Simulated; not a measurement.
# Ba2CaTeO5, HSE06: a self-consistent calculation at fixed positions

Program: an electronic-structure code (development build), plane waves with its own PAW datasets. The cell is a crystal's, with a point defect. It was generated, and needn't be a real material.

## Input

Lengths are in Å, energies in eV and positions fractional. Keys for the starting density, mixing and convergence are left out.

```yaml
crystal:
  lattice:
    - [-0.01891, 4.23964, 4.221878]
    - [4.189882, -0.009027, 4.211995]
    - [4.177017, 4.216891, 0.003838]
  atoms:
    - { symbol: Ba, position: [0.286539, 0.252079, 0.216323] }
    - { symbol: Ba, position: [0.730948, 0.777941, 0.73823] }
    - { symbol: Ca, position: [0.981774, 0.008729, 0.994637] }
    - { symbol: Te, position: [0.51751, 0.475237, 0.485649] }
    - { symbol: O, position: [0.72717, 0.275783, 0.284625] }
    - { symbol: O, position: [0.25382, 0.756176, 0.24771] }
    - { symbol: O, position: [0.282532, 0.735884, 0.716725] }
    - { symbol: O, position: [0.237176, 0.278861, 0.750263] }
    - { symbol: O, position: [0.703286, 0.768214, 0.266293] }
kpoints:
  mp_grid: { grid: [2, 2, 2], shift: [0, 0, 0] }
magnetization:
  spin_polarized: false
scf:
  occupations: { method: fermi_dirac }
hamiltonian:
  pseudopotentials: { kind: paw }
  xc: hse06
total_charge: 2
basis:
  ecutwfc: 420
```

## Result

The hybrid ran on the mesh above. Its free energy and density were then corrected to a 4×4×4 mesh, by adding the change that a PBE run showed between the two meshes.

- Free energy: -23570.7823 eV per cell, -2618.9758 eV per atom (its zero depends on the PAW datasets)
- Valence electrons: 74
- k-points at the start of the run: 8
- Spin: not polarised

Electrons near each atom are the smooth valence density's integral over a sphere (radii in Å: Ba 1.40, Ca 1.40, Te 1.40, O 0.95). The spheres may overlap, only waves up to 11 Å⁻¹ are summed, and the values aren't ionic charges.

| Atom | Electrons |
|---|---|
| Ba 1 | 7.27 |
| Ba 2 | 7.26 |
| Ca 3 | 8.62 |
| Te 4 | 14.93 |
| O 5 | 5.90 |
| O 6 | 5.60 |
| O 7 | 5.57 |
| O 8 | 5.62 |
| O 9 | 5.64 |

Long-wave Fourier components of the smooth valence density, as its integral over the cell times exp(-iG·r), in electrons:

| h k l | d, Å | Re | Im |
|---|---|---|---|
| 1 0 0 | 4.885 | -10.1 | -3.75 |
| 0 1 0 | 4.870 | -5.06 | 3.66 |
| 1 1 1 | 4.856 | -7.35 | -6.52 |
| 0 0 1 | 4.850 | -6.56 | -6.43 |
| 1 0 1 | 4.233 | 23.5 | 0.86 |
| 1 1 0 | 4.215 | 12.8 | 1.16 |
| 0 1 1 | 4.193 | 12.9 | 0.23 |
| 2 1 1 | 2.991 | 17.0 | -1.21 |
| 1 -1 0 | 2.990 | 16.3 | 1.65 |
| 0 1 -1 | 2.982 | 16.7 | -0.63 |
| 1 0 -1 | 2.975 | 8.32 | -4.70 |
| 1 2 1 | 2.970 | 7.94 | 4.07 |
| 1 1 2 | 2.968 | 17.2 | 3.89 |
| 2 0 1 | 2.557 | -3.97 | 6.31 |

This state isn't known to be the ground state.
